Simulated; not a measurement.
# Ni3Mn9N3, r2SCAN: a self-consistent calculation at fixed positions

Program: an electronic-structure code (development build), plane waves with its own PAW datasets. The cell is a slab in vacuum. It was generated, and needn't be a real material.

## Input

Lengths are in Å, energies in eV and positions fractional. Keys for the starting density, mixing and convergence are left out.

```yaml
crystal:
  lattice:
    - [4.014952, 0.0, 0.0]
    - [0.160105, -3.97865, 0.0]
    - [0.0, 0.0, 27.06758104]
  atoms:
    - { symbol: Ni, position: [0.020941, 0.998513, 0.38788388] }
    - { symbol: Ni, position: [0.000981, 0.992543, 0.53492165] }
    - { symbol: Ni, position: [0.987214, 0.982559, 0.6859712] }
    - { symbol: Mn, position: [0.002999, 0.503457, 0.31681426] }
    - { symbol: Mn, position: [0.005374, 0.48849, 0.46320964] }
    - { symbol: Mn, position: [0.008337, 0.501046, 0.60757889] }
    - { symbol: Mn, position: [0.50647, 0.484468, 0.38746486] }
    - { symbol: Mn, position: [0.5105, 0.476927, 0.53593884] }
    - { symbol: Mn, position: [0.511005, 0.47537, 0.68377941] }
    - { symbol: Mn, position: [0.483985, 0.002934, 0.31557744] }
    - { symbol: Mn, position: [0.504709, 0.007446, 0.46079148] }
    - { symbol: Mn, position: [0.48526, 0.001242, 0.61112967] }
    - { symbol: "N", position: [0.499095, 0.494705, 0.3140288] }
    - { symbol: "N", position: [0.479174, 0.492412, 0.46295478] }
    - { symbol: "N", position: [0.497875, 0.478004, 0.61104647] }
kpoints:
  mp_grid: { grid: [5, 5, 1], shift: [0.0, 0.5, 0.0] }
magnetization:
  spin_polarized: false
scf:
  occupations: { method: fermi_dirac }
  lower_state_search: "off"
hamiltonian:
  pseudopotentials: { kind: paw }
  xc: r2scan
efield:
  axis: 3
  dipole_correction: true
basis:
  ecutwfc: 500
```

## Result

- Free energy: -53810.9064 eV per cell, -3587.3938 eV per atom (its zero depends on the PAW datasets)
- Energy extrapolated to zero smearing: -53810.3407 eV per cell
- Valence electrons: 204
- k-points at the start of the run: 13
- Spin: not polarised

Electrons near each atom are the smooth valence density's integral over a sphere (radii in Å: Ni 1.38, Mn 1.40, N 1.02). The spheres may overlap, only waves up to 11 Å⁻¹ are summed, and the values aren't ionic charges.

| Atom | Electrons |
|---|---|
| Ni 1 | 17.33 |
| Ni 2 | 17.32 |
| Ni 3 | 17.13 |
| Mn 4 | 14.48 |
| Mn 5 | 14.64 |
| Mn 6 | 14.57 |
| Mn 7 | 14.60 |
| Mn 8 | 14.60 |
| Mn 9 | 14.20 |
| Mn 10 | 14.52 |
| Mn 11 | 14.64 |
| Mn 12 | 14.64 |
| N 13 | 4.95 |
| N 14 | 5.07 |
| N 15 | 5.07 |

Long-wave Fourier components of the smooth valence density, as the integral over the cell of the density times exp(-iG·r), in electrons:

| h k l | d, Å | Re | Im |
|---|---|---|---|
| 0 0 1 | 27.068 | -145 | -1.87 |
| 0 0 2 | 13.534 | 26.1 | 1.74 |
| 0 0 3 | 9.023 | 43.5 | 0.10 |
| 0 0 4 | 6.767 | -25.7 | -1.59 |
| 0 0 5 | 5.413 | -21.1 | 1.29 |
| 0 0 6 | 4.511 | 26.9 | 0.44 |
| 1 0 0 | 4.012 | -1.94 | -2.61 |
| 0 1 0 | 3.979 | -1.63 | -4.53 |
| 1 0 1 | 3.968 | -2.15 | 5.91 |
| 1 0 -1 | 3.968 | 4.53 | -1.53 |
| 0 1 1 | 3.936 | 1.13 | 7.63 |
| 0 1 -1 | 3.936 | 1.93 | 0.20 |
| 0 0 7 | 3.867 | 7.06 | -2.35 |
| 1 0 2 | 3.846 | 3.27 | -1.96 |

This state isn't known to be the ground state. Spin polarisation was switched off, and a magnetic state may lie much lower.
